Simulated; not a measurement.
# TiS2Li, a composed functional: a self-consistent calculation at fixed positions

Program: an electronic-structure code (development build), plane waves with its own PAW datasets. The cell matches entry 1529788 of the Crystallography Open Database, at 0.987 times its volume per atom.

## Input

Lengths are in Å, energies in eV and positions fractional. Keys for the starting density, mixing and convergence are left out.

```yaml
crystal:
  lattice:
    - [1.72214, 2.982831, 0.0]
    - [-1.72214, 2.982831, 0.0]
    - [0.0, 0.0, 6.161566]
  atoms:
    - { symbol: Ti, position: [0.0, 0.0, 0.0], spin: 1.0 }
    - { symbol: S, position: [0.33333, 0.33334, 0.238] }
    - { symbol: S, position: [0.66667, 0.66666, 0.762] }
    - { symbol: Li, position: [0.0, 0.0, 0.5] }
kpoints:
  mp_grid: { grid: [4, 4, 2], shift: [0, 0, 0] }
magnetization:
  spin_polarized: true
scf:
  occupations: { method: fermi_dirac }
hamiltonian:
  pseudopotentials: { kind: paw }
  xc:
    exchange: pbe
    correlation: pbe
    exx: [{ coeff: 0.289, omega: 1.113 }, { coeff: 0.039 }]
basis:
  ecutwfc: 420
```

## Result

The hybrid ran on the mesh above. Its free energy and density were then corrected to a 6×6×3 mesh, by adding the change that a PBE run showed between the two meshes.

- Free energy: -4515.0592 eV per cell, -1128.7648 eV per atom (its zero depends on the PAW datasets)
- Valence electrons: 27
- k-points at the start of the run: 8
- Spin: collinear, with every site's spin moment under 0.01 μB

Electrons near each atom are the smooth valence density's integral over a sphere (radii in Å: Ti 1.40, S 1.32, Li 1.40). The spheres may overlap, only waves up to 11 Å⁻¹ are summed, and the values aren't ionic charges.

| Atom | Electrons |
|---|---|
| Ti 1 | 10.98 |
| S 2 | 5.48 |
| S 3 | 5.48 |
| Li 4 | 2.84 |

Long-wave Fourier components of the smooth valence density, as its integral over the cell times exp(-iG·r), in electrons:

| h k l | d, Å | Re | Im |
|---|---|---|---|
| 0 0 1 | 6.162 | 8.57 | 0.00 |
| 0 0 2 | 3.081 | 3.67 | 0.00 |
| 1 1 0 | 2.983 | 6.42 | 0.00 |
| 0 1 0 | 2.983 | 6.42 | 0.00 |
| 1 0 0 | 2.983 | 6.42 | 0.00 |
| 1 1 1 | 2.685 | 8.35 | 0.00 |
| 1 1 -1 | 2.685 | 0.98 | 0.00 |
| 0 1 1 | 2.685 | 0.98 | 0.00 |
| 0 1 -1 | 2.685 | 8.35 | 0.00 |
| 1 0 1 | 2.685 | 0.98 | 0.00 |
| 1 0 -1 | 2.685 | 8.35 | 0.00 |
| 0 1 2 | 2.143 | 7.47 | 0.00 |
| 0 1 -2 | 2.143 | 8.09 | 0.00 |
| 1 0 2 | 2.143 | 7.47 | 0.00 |

This state isn't known to be the ground state.
